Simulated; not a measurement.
# Ni2SmP2, r2SCAN: a self-consistent calculation at fixed positions

Program: an electronic-structure code (development build), plane waves with its own PAW datasets. The cell is a slab in vacuum. It was generated, and needn't be a real material.

## Input

Lengths are in Å, energies in eV and positions fractional. Keys for the starting density, mixing and convergence are left out.

```yaml
crystal:
  lattice:
    - [5.7698, 0.0, 0.0]
    - [-2.624836, -7.569267, 0.0]
    - [0.0, 0.0, 9.791619]
  atoms:
    - { symbol: Ni, position: [0.666849, 0.565922, 0.047747] }
    - { symbol: Ni, position: [0.15511, 0.557109, 0.041346] }
    - { symbol: Sm, position: [0.72592, 0.216526, 0.136624] }
    - { symbol: P, position: [0.285648, 0.310352, 0.046274] }
    - { symbol: P, position: [0.544803, 0.829712, 0.046417] }
kpoints:
  mp_grid: { grid: [4, 3, 1], shift: [0.0, 0.5, 0.0] }
magnetization:
  spin_polarized: false
scf:
  occupations: { method: fermi_dirac, width: 0.1211 }
  lower_state_search: standard
hamiltonian:
  pseudopotentials: { kind: paw }
  xc: r2scan
basis:
  ecutwfc: 500
```

## Result

- Free energy: -21457.6614 eV per cell, -4291.5323 eV per atom (its zero depends on the PAW datasets)
- Energy extrapolated to zero smearing: -21457.4292 eV per cell
- Valence electrons: 62
- k-points at the start of the run: 7
- Spin: not polarised

Electrons near each atom are the smooth valence density's integral over a sphere (radii in Å: Ni 1.38, Sm 1.40, P 1.39). The spheres may overlap, only waves up to 11 Å⁻¹ are summed, and the values aren't ionic charges.

| Atom | Electrons |
|---|---|
| Ni 1 | 17.18 |
| Ni 2 | 17.18 |
| Sm 3 | 13.58 |
| P 4 | 4.26 |
| P 5 | 4.12 |

Long-wave Fourier components of the smooth valence density, as the integral over the cell of the density times exp(-iG·r), in electrons:

| h k l | d, Å | Re | Im |
|---|---|---|---|
| 0 0 1 | 9.792 | 52.2 | -23.3 |
| 0 1 0 | 7.569 | -28.4 | -0.79 |
| 0 1 1 | 5.989 | -33.4 | 9.73 |
| 0 1 -1 | 5.989 | -21.2 | -3.05 |
| 1 0 0 | 5.451 | -5.28 | 10.3 |
| 1 -1 0 | 5.328 | -9.59 | 4.61 |
| 0 0 2 | 4.896 | 31.0 | -33.0 |
| 1 0 1 | 4.763 | 4.88 | 8.48 |
| 1 0 -1 | 4.763 | -12.7 | 3.36 |
| 1 -1 1 | 4.680 | -4.38 | 11.5 |
| 1 -1 -1 | 4.680 | -6.74 | -3.75 |
| 0 1 2 | 4.111 | -28.8 | 23.6 |
| 0 1 -2 | 4.111 | -19.2 | -1.55 |
| 1 1 0 | 3.864 | 3.73 | 2.95 |

This state isn't known to be the ground state. Spin polarisation was switched off, and a magnetic state may lie much lower.
